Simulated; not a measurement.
# Nd2Se4, PBE: a self-consistent calculation at fixed positions

Program: an electronic-structure code (development build), plane waves with its own PAW datasets. The cell is a known structure type with other elements put in, at an estimated volume. It was generated, and needn't be a real material.

## Input

Lengths are in Å, energies in eV and positions fractional. Keys for the starting density, mixing and convergence are left out.

```yaml
crystal:
  lattice:
    - [0.0, 4.154893, 4.154893]
    - [4.154893, 0.0, 4.154893]
    - [4.154893, 4.154893, 0.0]
  atoms:
    - { symbol: Nd, position: [0.0, 0.0, 0.0] }
    - { symbol: Nd, position: [0.25, 0.25, 0.25] }
    - { symbol: Se, position: [0.625, 0.625, 0.625] }
    - { symbol: Se, position: [0.125, 0.625, 0.625] }
    - { symbol: Se, position: [0.625, 0.625, 0.125] }
    - { symbol: Se, position: [0.625, 0.125, 0.625] }
kpoints:
  mp_grid: { grid: [4, 4, 4], shift: [0.0, 0.0, 0.0] }
magnetization:
  spin_polarized: false
scf:
  occupations: { method: fermi_dirac, width: 0.0521 }
  lower_state_search: "off"
hamiltonian:
  pseudopotentials: { kind: paw }
  xc: pbe
basis:
  ecutwfc: 420
```

## Result

- Free energy: -36537.3430 eV per cell, -6089.5572 eV per atom (its zero depends on the PAW datasets)
- Energy extrapolated to zero smearing: -36537.1271 eV per cell
- Valence electrons: 92
- k-points at the start of the run: 8
- Spin: not polarised

Electrons near each atom are the smooth valence density's integral over a sphere (radii in Å: Nd 1.40, Se 1.40). The spheres may overlap, only waves up to 11 Å⁻¹ are summed, and the values aren't ionic charges.

| Atom | Electrons |
|---|---|
| Nd 1 | 11.46 |
| Nd 2 | 11.46 |
| Se 3 | 14.92 |
| Se 4 | 14.92 |
| Se 5 | 14.92 |
| Se 6 | 14.92 |

Long-wave Fourier components of the smooth valence density, as its integral over the cell times exp(-iG·r), in electrons:

| h k l | d, Å | Re | Im |
|---|---|---|---|
| 0 0 1 | 4.798 | -9.17 | 9.17 |
| 0 1 0 | 4.798 | -9.17 | 9.17 |
| 1 0 0 | 4.798 | -9.17 | 9.17 |
| 1 1 1 | 4.798 | -9.17 | -9.17 |
| 0 1 -1 | 2.938 | 12.7 | 0.00 |
| 1 0 -1 | 2.938 | 12.7 | 0.00 |
| 1 1 2 | 2.938 | 12.7 | 0.00 |
| 1 2 1 | 2.938 | 12.7 | 0.00 |
| 1 -1 0 | 2.938 | 12.7 | 0.00 |
| 2 1 1 | 2.938 | 12.7 | 0.00 |
| 0 1 2 | 2.506 | 18.6 | 18.6 |
| 0 2 1 | 2.506 | 18.6 | 18.6 |
| 1 0 2 | 2.506 | 18.6 | 18.6 |
| 1 1 -1 | 2.506 | 18.6 | -18.6 |

This state isn't known to be the ground state.
